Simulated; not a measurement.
# C2PH6, r2SCAN: a self-consistent calculation at fixed positions

Program: an electronic-structure code (development build), plane waves with its own PAW datasets. The system is an isolated atom, molecule or cluster in a periodic box.

## Input

Lengths are in Å, energies in eV and positions fractional. Keys for the starting density, mixing and convergence are left out.

```yaml
crystal:
  lattice:
    - [11.069816, 0.0, 0.0]
    - [0.0, 11.237727, 0.0]
    - [0.0, 0.0, 10.594107]
  atoms:
    - { symbol: C, position: [0.395857788, 0.443161481, 0.466603638] }
    - { symbol: C, position: [0.539455232, 0.473240285, 0.452676062], spin: 1.0 }
    - { symbol: P, position: [0.555036316, 0.617544244, 0.540643826] }
    - { symbol: H, position: [0.39224523, 0.345492239, 0.414067833] }
    - { symbol: H, position: [0.349009568, 0.507867071, 0.415379935] }
    - { symbol: H, position: [0.374210788, 0.431381144, 0.557628457] }
    - { symbol: H, position: [0.562792539, 0.48883477, 0.363901085] }
    - { symbol: H, position: [0.650990432, 0.654507761, 0.46879305] }
    - { symbol: H, position: [0.614186717, 0.574100731, 0.636098915] }
kpoints:
  mp_grid: { grid: [1, 1, 1], shift: [0.0, 0.0, 0.0] }
magnetization:
  spin_polarized: true
scf:
  occupations: { method: fermi_dirac, width: 0.0241 }
hamiltonian:
  pseudopotentials: { kind: paw }
  xc: r2scan
basis:
  ecutwfc: 500
```

## Result

- Free energy: -1355.7318 eV per cell, -150.6369 eV per atom (its zero depends on the PAW datasets)
- Energy extrapolated to zero smearing: -1355.7318 eV per cell
- Valence electrons: 19
- k-points at the start of the run: 1
- Spin: collinear
- Total spin moment of the cell: about 1.0 μB

Electrons near each atom are the smooth valence density's integral over a sphere (radii in Å: C 1.06, P 1.39, H 0.66). The spheres may overlap, only waves up to 11 Å⁻¹ are summed, and the values aren't ionic charges. The spin moments are the program's own, from other spheres that don't overlap.

| Atom | Electrons | Spin moment, μB |
|---|---|---|
| C 1 | 4.52 | 0.00 |
| C 2 | 4.11 | 0.14 |
| P 3 | 5.26 | 0.00 |
| H 4 | 0.73 | 0.00 |
| H 5 | 0.93 | 0.01 |
| H 6 | 1.00 | 0.00 |
| H 7 | 1.02 | 0.00 |
| H 8 | 0.79 | 0.00 |
| H 9 | 0.84 | 0.02 |

Long-wave Fourier components of the smooth valence density, as its integral over the cell times exp(-iG·r), in electrons:

| h k l | d, Å | Re | Im |
|---|---|---|---|
| 0 1 0 | 11.238 | -15.6 | 1.14 |
| 1 0 0 | 11.070 | -15.3 | -0.12 |
| 0 0 1 | 10.594 | -16.7 | -1.55 |
| 1 1 0 | 7.886 | 9.42 | -0.51 |
| 1 -1 0 | 7.886 | 15.8 | 1.45 |
| 0 1 1 | 7.709 | 12.0 | 0.65 |
| 0 1 -1 | 7.709 | 15.3 | -2.53 |
| 1 0 1 | 7.654 | 12.4 | 1.56 |
| 1 0 -1 | 7.654 | 14.5 | -0.93 |
| 1 1 1 | 6.326 | -6.00 | -1.21 |
| 1 1 -1 | 6.326 | -10.5 | 1.56 |
| 1 -1 1 | 6.326 | -14.5 | -2.71 |
| 1 -1 -1 | 6.326 | -13.3 | -0.18 |
| 0 2 0 | 5.619 | 8.29 | -0.27 |

This state isn't known to be the ground state.
